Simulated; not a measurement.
# Cr4O6, PBE: a self-consistent calculation at fixed positions

Program: an electronic-structure code (development build), plane waves with its own PAW datasets. The cell is strained, with displaced atoms. It was generated, and needn't be a real material.

## Input

Lengths are in Å, energies in eV and positions fractional. Keys for the starting density, mixing and convergence are left out.

```yaml
crystal:
  lattice:
    - [5.5598012, -0.05901016, 0.08938086]
    - [3.14062862, 4.45540156, 0.08210513]
    - [3.2395267, 1.63122499, 4.15128779]
  atoms:
    - { symbol: Cr, position: [0.11943363, 0.10763457, 0.06549337] }
    - { symbol: Cr, position: [0.43092424, 0.42609838, 0.34884861] }
    - { symbol: Cr, position: [0.90226192, 0.88539473, 0.8905159] }
    - { symbol: Cr, position: [0.58198619, 0.59845237, 0.59604022] }
    - { symbol: O, position: [0.72012266, 0.79853756, 0.24415255] }
    - { symbol: O, position: [0.24305279, 0.70786219, 0.7941502] }
    - { symbol: O, position: [0.77528368, 0.22261917, 0.73457924] }
    - { symbol: O, position: [0.34669299, 0.17294905, 0.7229592] }
    - { symbol: O, position: [0.7354588, 0.30888618, 0.18437028] }
    - { symbol: O, position: [0.20264769, 0.72873093, 0.29870956] }
kpoints:
  mp_grid: { grid: [4, 4, 5], shift: [0.0, 0.5, 0.0] }
magnetization:
  spin_polarized: false
scf:
  occupations: { method: gaussian, width: 0.0676 }
  lower_state_search: "off"
hamiltonian:
  pseudopotentials: { kind: paw }
  xc: pbe
basis:
  ecutwfc: 420
```

## Result

- Free energy: -16890.2591 eV per cell, -1689.0259 eV per atom (its zero depends on the PAW datasets)
- Energy extrapolated to zero smearing: -16890.2514 eV per cell
- Valence electrons: 92
- k-points at the start of the run: 40
- Spin: not polarised

Electrons near each atom are the smooth valence density's integral over a sphere (radii in Å: Cr 1.40, O 0.95). The spheres may overlap, only waves up to 11 Å⁻¹ are summed, and the values aren't ionic charges.

| Atom | Electrons |
|---|---|
| Cr 1 | 17.09 |
| Cr 2 | 19.54 |
| Cr 3 | 19.12 |
| Cr 4 | 18.00 |
| O 5 | 6.49 |
| O 6 | 6.55 |
| O 7 | 6.44 |
| O 8 | 6.27 |
| O 9 | 6.78 |
| O 10 | 6.53 |

Long-wave Fourier components of the smooth valence density, as its integral over the cell times exp(-iG·r), in electrons:

| h k l | d, Å | Re | Im |
|---|---|---|---|
| 1 1 1 | 4.684 | -1.70 | -0.41 |
| 1 0 0 | 4.210 | -4.41 | 0.57 |
| 0 1 0 | 4.146 | -1.03 | 2.37 |
| 0 0 1 | 4.087 | 3.84 | 0.26 |
| 1 0 1 | 3.763 | 22.3 | 1.99 |
| 0 1 1 | 3.706 | 20.4 | 3.60 |
| 1 1 0 | 3.614 | 23.9 | 1.94 |
| 2 1 1 | 2.761 | -34.0 | 0.99 |
| 1 1 2 | 2.728 | -35.4 | -6.99 |
| 1 2 1 | 2.703 | -34.4 | -0.04 |
| 1 -1 0 | 2.560 | 24.0 | -2.84 |
| 1 0 -1 | 2.485 | 24.6 | -3.37 |
| 0 1 -1 | 2.475 | 23.2 | -8.46 |
| 2 1 2 | 2.396 | 0.57 | 1.29 |

This state isn't known to be the ground state.
